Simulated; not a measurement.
# Cr6Ga2, a composed functional: a self-consistent calculation at fixed positions

Program: an electronic-structure code (development build), plane waves with its own PAW datasets. The cell matches entry 1524415 of the Crystallography Open Database, at 1.002 times its volume per atom.

## Input

Lengths are in Å, energies in eV and positions fractional. Keys for the starting density, mixing and convergence are left out.

```yaml
crystal:
  lattice:
    - [4.655838, 0.0, 0.0]
    - [0.0, 4.655838, 0.0]
    - [0.0, 0.0, 4.655838]
  atoms:
    - { symbol: Cr, position: [0.25, 0.0, 0.5] }
    - { symbol: Cr, position: [0.5, 0.75, 0.0] }
    - { symbol: Cr, position: [0.75, 0.0, 0.5] }
    - { symbol: Cr, position: [0.5, 0.25, 0.0] }
    - { symbol: Cr, position: [0.0, 0.5, 0.75] }
    - { symbol: Cr, position: [0.0, 0.5, 0.25] }
    - { symbol: Ga, position: [0.0, 0.0, 0.0] }
    - { symbol: Ga, position: [0.5, 0.5, 0.5] }
kpoints:
  mp_grid: { grid: [2, 2, 2], shift: [0, 0, 0] }
magnetization:
  spin_polarized: false
scf:
  occupations: { method: fermi_dirac, width: 0.0199 }
hamiltonian:
  pseudopotentials: { kind: paw }
  xc: { preset: r2scan0, exx: 0.345 }
basis:
  ecutwfc: 500
```

## Result

The hybrid ran on the mesh above. Its free energy and density were then corrected to a 4×4×4 mesh, by adding the change that an r2SCAN run showed between the two meshes.

- Free energy: -27847.1010 eV per cell, -3480.8876 eV per atom (its zero depends on the PAW datasets)
- Valence electrons: 110
- k-points at the start of the run: 4
- Spin: not polarised

Electrons near each atom are the smooth valence density's integral over a sphere (radii in Å: Cr 1.40, Ga 1.40). The spheres may overlap, only waves up to 11 Å⁻¹ are summed, and the values aren't ionic charges.

| Atom | Electrons |
|---|---|
| Cr 1 | 13.72 |
| Cr 2 | 13.72 |
| Cr 3 | 13.72 |
| Cr 4 | 13.72 |
| Cr 5 | 13.72 |
| Cr 6 | 13.72 |
| Ga 7 | 12.69 |
| Ga 8 | 12.69 |

Long-wave Fourier components of the smooth valence density, as its integral over the cell times exp(-iG·r), in electrons:

| h k l | d, Å | Re | Im |
|---|---|---|---|
| 0 1 1 | 3.292 | -0.75 | 0.00 |
| 0 1 -1 | 3.292 | -0.75 | 0.00 |
| 1 0 1 | 3.292 | -0.75 | 0.00 |
| 1 0 -1 | 3.292 | -0.75 | 0.00 |
| 1 1 0 | 3.292 | -0.75 | 0.00 |
| 1 -1 0 | 3.292 | -0.75 | 0.00 |
| 0 0 2 | 2.328 | 31.0 | 0.00 |
| 0 2 0 | 2.328 | 31.0 | 0.00 |
| 2 0 0 | 2.328 | 31.0 | 0.00 |
| 0 1 2 | 2.082 | 26.9 | 0.00 |
| 0 1 -2 | 2.082 | 26.9 | 0.00 |
| 0 2 1 | 2.082 | -26.9 | 0.00 |
| 0 2 -1 | 2.082 | -26.9 | 0.00 |
| 1 0 2 | 2.082 | -26.9 | 0.00 |

This state isn't known to be the ground state.
